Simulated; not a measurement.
# Al8Hg4Se15, r2SCAN: a self-consistent calculation at fixed positions

Program: an electronic-structure code (development build), plane waves with its own PAW datasets. The cell is a crystal's, with a point defect. It was generated, and needn't be a real material.

## Input

Lengths are in Å, energies in eV and positions fractional. Keys for the starting density, mixing and convergence are left out.

```yaml
crystal:
  lattice:
    - [-2.818736, 8.646038, 5.426026]
    - [8.569623, -2.814195, 5.378174]
    - [2.833413, 2.828872, -5.333498]
  atoms:
    - { symbol: Al, position: [0.377269, 0.126577, 0.001473] }
    - { symbol: Al, position: [0.374429, 0.635553, 0.51519] }
    - { symbol: Al, position: [0.883507, 0.130454, 0.49399] }
    - { symbol: Al, position: [0.871926, 0.617925, 0.983507] }
    - { symbol: Hg, position: [0.006425, 0.012466, 0.996952] }
    - { symbol: Hg, position: [0.005949, 0.502513, 0.500623] }
    - { symbol: Hg, position: [0.51883, 0.01482, 0.492913] }
    - { symbol: Hg, position: [0.511857, 0.505036, 0.018118] }
    - { symbol: Se, position: [0.196279, 0.20266, 0.147141] }
    - { symbol: Se, position: [0.214161, 0.71216, 0.629051] }
    - { symbol: Se, position: [0.704021, 0.213156, 0.624681] }
    - { symbol: Se, position: [0.696326, 0.692764, 0.129644] }
    - { symbol: Se, position: [0.292651, 0.065375, 0.643275] }
    - { symbol: Se, position: [0.285833, 0.555093, 0.11762] }
    - { symbol: Se, position: [0.777627, 0.064574, 0.136106] }
    - { symbol: Se, position: [0.792767, 0.572286, 0.631262] }
    - { symbol: Se, position: [0.440074, 0.935402, 0.095919] }
    - { symbol: Se, position: [0.94294, 0.426959, 0.091162] }
    - { symbol: Se, position: [0.92964, 0.9321, 0.593475] }
    - { symbol: Se, position: [0.058698, 0.303156, 0.640349] }
    - { symbol: Se, position: [0.06458, 0.802833, 0.142409] }
    - { symbol: Se, position: [0.56504, 0.292945, 0.129185] }
    - { symbol: Se, position: [0.555339, 0.792661, 0.64592] }
    - { symbol: Al, position: [0.258364, 0.260238, 0.491766] }
    - { symbol: Al, position: [0.254256, 0.741397, 0.985823] }
    - { symbol: Al, position: [0.757347, 0.237352, 0.997284] }
    - { symbol: Al, position: [0.744651, 0.759894, 0.485965] }
kpoints:
  mp_grid: { grid: [2, 2, 3], shift: [0.5, 0.5, 0.5] }
magnetization:
  spin_polarized: false
scf:
  occupations: { method: fermi_dirac }
  lower_state_search: "off"
hamiltonian:
  pseudopotentials: { kind: paw }
  xc: r2scan
basis:
  ecutwfc: 500
```

## Result

- Free energy: -141823.7171 eV per cell, -5252.7303 eV per atom (its zero depends on the PAW datasets)
- Energy extrapolated to zero smearing: -141823.7139 eV per cell
- Valence electrons: 344
- k-points at the start of the run: 6
- Spin: not polarised

Electrons near each atom are the smooth valence density's integral over a sphere (radii in Å: Al 1.40, Hg 1.40, Se 1.40). The spheres may overlap, only waves up to 11 Å⁻¹ are summed, and the values aren't ionic charges.

| Atom | Electrons |
|---|---|
| Al 1 | 2.31 |
| Al 2 | 2.28 |
| Al 3 | 2.31 |
| Al 4 | 2.22 |
| Hg 5 | 18.63 |
| Hg 6 | 18.61 |
| Hg 7 | 18.60 |
| Hg 8 | 18.62 |
| Se 9 | 15.28 |
| Se 10 | 15.30 |
| Se 11 | 15.20 |
| Se 12 | 15.31 |
| Se 13 | 15.14 |
| Se 14 | 15.11 |
| Se 15 | 15.25 |
| Se 16 | 15.20 |
| Se 17 | 15.20 |
| Se 18 | 15.14 |
| Se 19 | 15.22 |
| Se 20 | 15.21 |
| Se 21 | 15.08 |
| Se 22 | 15.20 |
| Se 23 | 15.20 |
| Al 24 | 2.07 |
| Al 25 | 2.25 |
| Al 26 | 2.35 |
| Al 27 | 2.29 |

Long-wave Fourier components of the smooth valence density, as its integral over the cell times exp(-iG·r), in electrons:

| h k l | d, Å | Re | Im |
|---|---|---|---|
| 1 0 0 | 10.188 | 12.2 | 8.04 |
| 0 1 0 | 10.103 | 13.1 | 2.64 |
| 1 -1 0 | 8.078 | -17.0 | 3.25 |
| 1 1 0 | 6.518 | -9.74 | -12.0 |
| 0 0 1 | 6.413 | 12.8 | -9.37 |
| 1 0 -1 | 6.040 | -10.2 | -14.7 |
| 0 1 -1 | 6.028 | -5.00 | -12.1 |
| 1 1 -1 | 5.367 | 30.2 | 5.87 |
| 2 0 0 | 5.094 | 34.1 | -17.4 |
| 0 2 0 | 5.052 | 32.8 | -19.8 |
| 1 -1 1 | 5.026 | 52.8 | -12.0 |
| 1 -1 -1 | 5.019 | 54.2 | 5.32 |
| 2 -1 0 | 4.992 | 14.8 | 6.65 |
| 1 0 1 | 4.969 | -13.5 | 2.43 |

This state isn't known to be the ground state.
